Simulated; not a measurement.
# Ir2Sn4, PBE: a self-consistent calculation at fixed positions

Program: an electronic-structure code (development build), plane waves with its own PAW datasets. The cell is strained, with displaced atoms. It was generated, and needn't be a real material.

## Input

Lengths are in Å, energies in eV and positions fractional. Keys for the starting density, mixing and convergence are left out.

```yaml
crystal:
  lattice:
    - [-3.130033, 6.23849, 3.136648]
    - [3.113314, -0.010895, 3.141718]
    - [3.096555, 3.099574, 0.005864]
  atoms:
    - { symbol: Ir, position: [0.011396, 0.037008, 0.993235] }
    - { symbol: Ir, position: [0.498474, 0.471998, 0.034442] }
    - { symbol: Sn, position: [0.13104, 0.378737, 0.255532] }
    - { symbol: Sn, position: [0.591544, 0.892627, 0.260554] }
    - { symbol: Sn, position: [0.347303, 0.126654, 0.745289] }
    - { symbol: Sn, position: [0.891959, 0.596557, 0.687776] }
kpoints:
  mp_grid: { grid: [3, 5, 5], shift: [0.0, 0.5, 0.5] }
magnetization:
  spin_polarized: false
scf:
  occupations: { method: gaussian, width: 0.0149 }
  lower_state_search: "off"
hamiltonian:
  pseudopotentials: { kind: paw }
  xc: pbe
basis:
  ecutwfc: 420
```

## Result

- Free energy: -47966.7934 eV per cell, -7994.4656 eV per atom (its zero depends on the PAW datasets)
- Energy extrapolated to zero smearing: -47966.7931 eV per cell
- Valence electrons: 90
- k-points at the start of the run: 38
- Spin: not polarised

Electrons near each atom are the smooth valence density's integral over a sphere (radii in Å: Ir 1.40, Sn 1.40). The spheres may overlap, only waves up to 11 Å⁻¹ are summed, and the values aren't ionic charges.

| Atom | Electrons |
|---|---|
| Ir 1 | 16.45 |
| Ir 2 | 16.32 |
| Sn 3 | 12.58 |
| Sn 4 | 12.48 |
| Sn 5 | 12.62 |
| Sn 6 | 12.52 |

Long-wave Fourier components of the smooth valence density, as its integral over the cell times exp(-iG·r), in electrons:

| h k l | d, Å | Re | Im |
|---|---|---|---|
| 1 0 0 | 7.220 | 0.52 | -5.98 |
| 0 1 0 | 3.783 | -0.75 | -7.03 |
| 0 1 1 | 3.748 | 3.49 | -4.93 |
| 1 0 1 | 3.745 | -1.65 | 2.85 |
| 1 -1 0 | 3.614 | 19.4 | -0.02 |
| 2 0 0 | 3.610 | 25.3 | -1.43 |
| 1 1 1 | 3.597 | 29.6 | -2.35 |
| 0 0 1 | 3.588 | 18.3 | -2.74 |
| 1 1 0 | 3.138 | -13.4 | -3.51 |
| 2 0 1 | 3.112 | -11.8 | -9.66 |
| 1 -1 -1 | 3.109 | -10.4 | 2.36 |
| 2 -1 0 | 2.867 | -0.18 | -3.97 |
| 2 1 1 | 2.866 | 1.66 | -5.11 |
| 1 0 -1 | 2.858 | -2.12 | -7.45 |

This state isn't known to be the ground state.
